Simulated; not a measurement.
# N3As2Cr6Pr3In, r2SCAN: a self-consistent calculation at fixed positions

Program: an electronic-structure code (development build), plane waves with its own PAW datasets. The cell is a stack of two films. It was generated, and needn't be a real material.

## Input

Lengths are in Å, energies in eV and positions fractional. Keys for the starting density, mixing and convergence are left out.

```yaml
crystal:
  lattice:
    - [5.292575, -0.000707, -0.000557]
    - [-0.000707, 5.293748, -0.000354]
    - [-0.001031, -0.000654, 9.790277]
  atoms:
    - { symbol: "N", position: [0.483576, 0.235101, 0.114515] }
    - { symbol: "N", position: [0.008635, 0.743839, 0.108769] }
    - { symbol: As, position: [0.493419, 0.73718, 0.337568] }
    - { symbol: As, position: [0.993297, 0.2438, 0.342502] }
    - { symbol: Cr, position: [0.171019, 0.435622, 0.119314] }
    - { symbol: Cr, position: [0.686852, 0.560491, 0.105111] }
    - { symbol: Cr, position: [0.798727, 0.08007, 0.108302] }
    - { symbol: Cr, position: [0.309969, 0.924075, 0.120838] }
    - { symbol: Cr, position: [0.010855, 0.743996, 0.342484] }
    - { symbol: Cr, position: [0.483687, 0.252507, 0.346991] }
    - { symbol: Pr, position: [0.935777, 0.432205, 0.614874] }
    - { symbol: Pr, position: [0.914058, 0.920456, 0.857415] }
    - { symbol: Pr, position: [0.454332, 0.927687, 0.632855] }
    - { symbol: In, position: [0.413536, 0.405422, 0.882084] }
    - { symbol: "N", position: [0.926657, 0.905938, 0.633125] }
kpoints:
  mp_grid: { grid: [4, 4, 2], shift: [0.0, 0.0, 0.0] }
magnetization:
  spin_polarized: false
scf:
  occupations: { method: fermi_dirac, width: 0.0999 }
  lower_state_search: standard
hamiltonian:
  pseudopotentials: { kind: paw }
  xc: r2scan
basis:
  ecutwfc: 500
```

## Result

- Free energy: -57633.9074 eV per cell, -3842.2605 eV per atom (its zero depends on the PAW datasets)
- Energy extrapolated to zero smearing: -57633.2453 eV per cell
- Valence electrons: 181
- k-points at the start of the run: 20
- Spin: not polarised

Electrons near each atom are the smooth valence density's integral over a sphere (radii in Å: N 1.02, As 1.40, Cr 1.40, Pr 1.40, In 1.40). The spheres may overlap, only waves up to 11 Å⁻¹ are summed, and the values aren't ionic charges.

| Atom | Electrons |
|---|---|
| N 1 | 5.09 |
| N 2 | 5.10 |
| As 3 | 14.26 |
| As 4 | 14.27 |
| Cr 5 | 14.01 |
| Cr 6 | 13.69 |
| Cr 7 | 13.88 |
| Cr 8 | 14.01 |
| Cr 9 | 13.16 |
| Cr 10 | 13.16 |
| Pr 11 | 10.41 |
| Pr 12 | 10.61 |
| Pr 13 | 10.40 |
| In 14 | 11.50 |
| N 15 | 4.78 |

Long-wave Fourier components of the smooth valence density, as its integral over the cell times exp(-iG·r), in electrons:

| h k l | d, Å | Re | Im |
|---|---|---|---|
| 0 0 1 | 9.790 | 13.8 | -49.9 |
| 0 1 0 | 5.294 | 1.21 | 0.71 |
| 1 0 0 | 5.293 | 3.02 | 0.54 |
| 0 0 2 | 4.895 | -12.3 | -13.4 |
| 0 1 -1 | 4.657 | -1.44 | -7.51 |
| 0 1 1 | 4.656 | -5.03 | 2.15 |
| 1 0 -1 | 4.656 | 0.34 | -2.68 |
| 1 0 1 | 4.655 | -9.31 | 0.95 |
| 1 -1 0 | 3.743 | 2.40 | 1.31 |
| 1 1 0 | 3.742 | 0.82 | 6.51 |
| 0 1 -2 | 3.594 | -7.98 | 1.69 |
| 1 0 -2 | 3.594 | -5.45 | 8.17 |
| 0 1 2 | 3.594 | 0.10 | -7.99 |
| 1 0 2 | 3.593 | 4.15 | -1.86 |

This state isn't known to be the ground state.
